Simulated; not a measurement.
# Ti2Cd2, HSE06: a self-consistent calculation at fixed positions

Program: an electronic-structure code (development build), plane waves with its own PAW datasets. The cell matches entry 1525204 of the Crystallography Open Database, at 1.000 times its volume per atom.

## Input

Lengths are in Å, energies in eV and positions fractional. Keys for the starting density, mixing and convergence are left out.

```yaml
crystal:
  lattice:
    - [2.903991, 0.0, 0.0]
    - [0.0, 2.903991, 0.0]
    - [0.0, 0.0, 8.953971]
  atoms:
    - { symbol: Ti, position: [0.0, 0.5, 0.608], spin: 1.0 }
    - { symbol: Ti, position: [0.5, 0.0, 0.392], spin: -1.0 }
    - { symbol: Cd, position: [0.0, 0.5, 0.13] }
    - { symbol: Cd, position: [0.5, 0.0, 0.87] }
kpoints:
  mp_grid: { grid: [6, 6, 2], shift: [0, 0, 0] }
magnetization:
  spin_polarized: true
scf:
  occupations: { method: fermi_dirac }
hamiltonian:
  pseudopotentials: { kind: paw }
  xc: hse06
basis:
  ecutwfc: 420
```

## Result

- Free energy: -21514.5279 eV per cell, -5378.6320 eV per atom (its zero depends on the PAW datasets)
- Energy extrapolated to zero smearing: -21514.5038 eV per cell
- Valence electrons: 64
- k-points at the start of the run: 20
- Spin: collinear
- Total spin moment of the cell: about 0.0 μB

Electrons near each atom are the smooth valence density's integral over a sphere (radii in Å: Ti 1.40, Cd 1.40). The spheres may overlap, only waves up to 11 Å⁻¹ are summed, and the values aren't ionic charges. The spin moments are the program's own, from other spheres that don't overlap.

| Atom | Electrons | Spin moment, μB |
|---|---|---|
| Ti 1 | 10.83 | 0.63 |
| Ti 2 | 10.83 | -0.63 |
| Cd 3 | 18.85 | 0.00 |
| Cd 4 | 18.85 | 0.00 |

Long-wave Fourier components of the smooth valence density, as its integral over the cell times exp(-iG·r), in electrons:

| h k l | d, Å | Re | Im |
|---|---|---|---|
| 0 0 1 | 8.954 | 8.49 | 0.00 |
| 0 0 2 | 4.477 | 2.03 | 0.00 |
| 0 0 3 | 2.985 | -14.4 | 0.00 |
| 0 1 1 | 2.762 | 0.00 | 10.1 |
| 0 1 -1 | 2.762 | 0.00 | -10.1 |
| 1 0 1 | 2.762 | 0.00 | -10.1 |
| 1 0 -1 | 2.762 | 0.00 | 10.1 |
| 0 1 2 | 2.436 | 0.00 | 34.3 |
| 0 1 -2 | 2.436 | 0.00 | -34.3 |
| 1 0 2 | 2.436 | 0.00 | -34.3 |
| 1 0 -2 | 2.436 | 0.00 | 34.3 |
| 0 0 4 | 2.239 | -30.6 | 0.00 |
| 0 1 3 | 2.081 | 0.00 | 3.34 |
| 0 1 -3 | 2.081 | 0.00 | -3.34 |

This state isn't known to be the ground state.
